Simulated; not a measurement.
# Ba2O6MnW, PBE +U: a self-consistent calculation at fixed positions

Program: an electronic-structure code (development build), plane waves with its own PAW datasets. The cell matches entry 1528638 of the Crystallography Open Database, at 0.975 times its volume per atom.

## Input

Lengths are in Å, energies in eV and positions fractional. Keys for the starting density, mixing and convergence are left out.

```yaml
crystal:
  lattice:
    - [0.0, 4.06261162, 4.06261162]
    - [4.06261162, 0.0, 4.06261162]
    - [4.06261162, 4.06261162, 0.0]
  atoms:
    - { symbol: Ba, position: [0.25, 0.25, 0.25] }
    - { symbol: Ba, position: [0.75, 0.75, 0.75] }
    - { symbol: O, position: [0.75, 0.25, 0.25] }
    - { symbol: O, position: [0.25, 0.75, 0.25] }
    - { symbol: O, position: [0.25, 0.75, 0.75] }
    - { symbol: O, position: [0.75, 0.25, 0.75] }
    - { symbol: O, position: [0.25, 0.25, 0.75] }
    - { symbol: O, position: [0.75, 0.75, 0.25] }
    - { symbol: Mn, position: [0.0, 0.0, 0.0] }
    - { symbol: W, position: [0.5, 0.5, 0.5] }
kpoints:
  mp_grid: { grid: [4, 4, 4], shift: [0.0, 0.0, 0.0] }
magnetization:
  spin_polarized: true
scf:
  occupations: { method: fermi_dirac }
hamiltonian:
  pseudopotentials: { kind: paw }
  xc: pbe
  hubbard:
    projectors: all-electron-ortho-atomic
    sites:
      - { species: Mn, l: d, u_eff: 6.98 }
      - { species: W, l: d, u_eff: 3.58 }
basis:
  ecutwfc: 420
```

## Result

- Free energy: -29590.0778 eV per cell, -2959.0078 eV per atom (its zero depends on the PAW datasets)
- Energy extrapolated to zero smearing: -29590.0756 eV per cell
- Valence electrons: 85
- k-points at the start of the run: 8
- Spin: collinear
- Total spin moment of the cell: about 5.0 μB

Electrons near each atom are the smooth valence density's integral over a sphere (radii in Å: Ba 1.40, O 0.95, Mn 1.40, W 1.40). The spheres may overlap, only waves up to 11 Å⁻¹ are summed, and the values aren't ionic charges. The spin moments are the program's own, from other spheres that don't overlap.

| Atom | Electrons | Spin moment, μB |
|---|---|---|
| Ba 1 | 7.42 | 0.00 |
| Ba 2 | 7.42 | 0.00 |
| O 3 | 5.71 | 0.01 |
| O 4 | 5.71 | 0.01 |
| O 5 | 5.71 | 0.01 |
| O 6 | 5.71 | 0.01 |
| O 7 | 5.71 | 0.01 |
| O 8 | 5.71 | 0.01 |
| Mn 9 | 14.81 | 4.07 |
| W 10 | 12.66 | 0.10 |

Long-wave Fourier components of the smooth valence density, as the integral over the cell of the density times exp(-iG·r), in electrons:

| h k l | d, Å | Re | Im |
|---|---|---|---|
| 0 0 1 | 4.691 | 2.38 | 0.00 |
| 0 1 0 | 4.691 | 2.38 | 0.00 |
| 1 0 0 | 4.691 | 2.38 | 0.00 |
| 1 1 1 | 4.691 | 2.38 | 0.00 |
| 0 1 1 | 4.063 | 20.9 | 0.00 |
| 1 0 1 | 4.063 | 20.9 | 0.00 |
| 1 1 0 | 4.063 | 20.9 | 0.00 |
| 0 1 -1 | 2.873 | 14.3 | 0.00 |
| 1 0 -1 | 2.873 | 14.3 | 0.00 |
| 1 1 2 | 2.873 | 14.3 | 0.00 |
| 1 2 1 | 2.873 | 14.3 | 0.00 |
| 1 -1 0 | 2.873 | 14.3 | 0.00 |
| 2 1 1 | 2.873 | 14.3 | 0.00 |
| 0 1 2 | 2.450 | 3.60 | 0.00 |

This state isn't known to be the ground state.
